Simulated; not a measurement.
# O6Si3, LDA: a self-consistent calculation at fixed positions

Program: an electronic-structure code (development build), plane waves with its own PAW datasets. The cell matches entry 2106355 of the Crystallography Open Database, at 0.963 times its volume per atom.

## Input

Lengths are in Å, energies in eV and positions fractional. Keys for the starting density, mixing and convergence are left out.

```yaml
crystal:
  lattice:
    - [4.70602641, 0.0, 0.0]
    - [-2.3530132, 4.07553738, 0.0]
    - [0.0, 0.0, 5.23045454]
  atoms:
    - { symbol: O, position: [0.409, 0.295, 0.767] }
    - { symbol: O, position: [0.705, 0.114, 0.43367] }
    - { symbol: O, position: [0.886, 0.591, 0.10033] }
    - { symbol: O, position: [0.295, 0.409, 0.233] }
    - { symbol: O, position: [0.114, 0.705, 0.56633] }
    - { symbol: O, position: [0.591, 0.886, 0.89967] }
    - { symbol: Si, position: [0.456, 0.0, 0.6667] }
    - { symbol: Si, position: [0.0, 0.456, 0.33337] }
    - { symbol: Si, position: [0.544, 0.544, 3.0e-05] }
kpoints:
  mp_grid: { grid: [5, 5, 4], shift: [0.0, 0.0, 0.0] }
magnetization:
  spin_polarized: false
scf:
  occupations: { method: fermi_dirac }
  lower_state_search: "off"
hamiltonian:
  pseudopotentials: { kind: paw }
  xc: lda
basis:
  ecutwfc: 420
```

## Result

- Free energy: -5167.9760 eV per cell, -574.2196 eV per atom (its zero depends on the PAW datasets)
- Energy extrapolated to zero smearing: -5167.9760 eV per cell
- Valence electrons: 48
- k-points at the start of the run: 19
- Spin: not polarised

Electrons near each atom are the smooth valence density's integral over a sphere (radii in Å: O 0.95, Si 1.40). The spheres may overlap, only waves up to 11 Å⁻¹ are summed, and the values aren't ionic charges.

| Atom | Electrons |
|---|---|
| O 1 | 6.00 |
| O 2 | 6.00 |
| O 3 | 6.00 |
| O 4 | 6.00 |
| O 5 | 6.00 |
| O 6 | 6.00 |
| Si 7 | 7.83 |
| Si 8 | 7.83 |
| Si 9 | 7.83 |

Long-wave Fourier components of the smooth valence density, as its integral over the cell times exp(-iG·r), in electrons:

| h k l | d, Å | Re | Im |
|---|---|---|---|
| 0 1 0 | 4.075 | -5.38 | 0.00 |
| 1 0 0 | 4.075 | -5.38 | 0.00 |
| 1 -1 0 | 4.075 | -5.38 | 0.00 |
| 0 1 1 | 3.215 | -5.69 | 9.85 |
| 0 1 -1 | 3.215 | -2.32 | -4.02 |
| 1 0 1 | 3.215 | -2.32 | -4.02 |
| 1 0 -1 | 3.215 | -5.69 | 9.84 |
| 1 -1 1 | 3.215 | 11.4 | 0.00 |
| 1 -1 -1 | 3.215 | 4.64 | 0.00 |
| 1 1 0 | 2.353 | -6.67 | 12.5 |
| 1 -2 0 | 2.353 | -6.67 | 12.5 |
| 2 -1 0 | 2.353 | -6.67 | -12.5 |
| 0 1 2 | 2.201 | 8.74 | 15.1 |
| 0 1 -2 | 2.201 | 0.47 | -0.82 |

This state isn't known to be the ground state.
